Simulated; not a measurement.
# Br2Cu2, r2SCAN +U: a self-consistent calculation at fixed positions

Program: an electronic-structure code (development build), plane waves with its own PAW datasets. The cell is strained, with displaced atoms. It was generated, and needn't be a real material.

## Input

Lengths are in Å, energies in eV and positions fractional. Keys for the starting density, mixing and convergence are left out.

```yaml
crystal:
  lattice:
    - [-2.875592, -0.017755, 2.889146]
    - [2.926798, -0.001339, 2.940353]
    - [0.016416, 5.670927, -0.019094]
  atoms:
    - { symbol: Br, position: [0.00029, 0.999825, 0.998942] }
    - { symbol: Br, position: [0.492142, 0.493315, 0.509456] }
    - { symbol: Cu, position: [0.997113, 0.497129, 0.247942], spin: 1.0 }
    - { symbol: Cu, position: [0.470455, 0.005615, 0.758342], spin: 1.0 }
kpoints:
  mp_grid: { grid: [5, 4, 3], shift: [0.5, 0.5, 0.5] }
magnetization:
  spin_polarized: true
scf:
  occupations: { method: fermi_dirac }
hamiltonian:
  pseudopotentials: { kind: paw }
  xc: r2scan
  hubbard:
    sites: [{ species: Cu, l: d, u_eff: 6.79 }]
    projectors: all-electron-ortho-atomic
basis:
  ecutwfc: 500
```

## Result

- Free energy: -18849.0876 eV per cell, -4712.2719 eV per atom (its zero depends on the PAW datasets)
- Energy extrapolated to zero smearing: -18849.0876 eV per cell
- Valence electrons: 52
- k-points at the start of the run: 30
- Spin: collinear, with every site's spin moment under 0.01 μB

Electrons near each atom are the smooth valence density's integral over a sphere (radii in Å: Br 1.40, Cu 1.40). The spheres may overlap, only waves up to 11 Å⁻¹ are summed, and the values aren't ionic charges.

| Atom | Electrons |
|---|---|
| Br 1 | 6.22 |
| Br 2 | 6.18 |
| Cu 3 | 18.34 |
| Cu 4 | 18.43 |

Long-wave Fourier components of the smooth valence density, as the integral over the cell of the density times exp(-iG·r), in electrons:

| h k l | d, Å | Re | Im |
|---|---|---|---|
| 0 0 1 | 5.671 | 1.14 | 0.34 |
| 0 1 0 | 4.149 | -0.01 | -1.06 |
| 1 0 0 | 4.076 | 0.28 | -2.94 |
| 0 1 -1 | 3.349 | 7.15 | -30.3 |
| 0 1 1 | 3.347 | 7.69 | 30.5 |
| 1 0 -1 | 3.324 | 3.05 | 30.4 |
| 1 0 1 | 3.296 | 9.15 | -30.3 |
| 1 1 0 | 2.914 | -23.4 | -2.45 |
| 1 -1 0 | 2.901 | -23.2 | -3.16 |
| 0 0 2 | 2.835 | -23.4 | 0.87 |
| 1 1 -1 | 2.599 | -2.42 | -0.61 |
| 1 -1 -1 | 2.589 | -3.87 | -0.67 |
| 1 1 1 | 2.585 | 0.67 | -0.01 |
| 1 -1 1 | 2.576 | 2.11 | 0.30 |

This state isn't known to be the ground state.
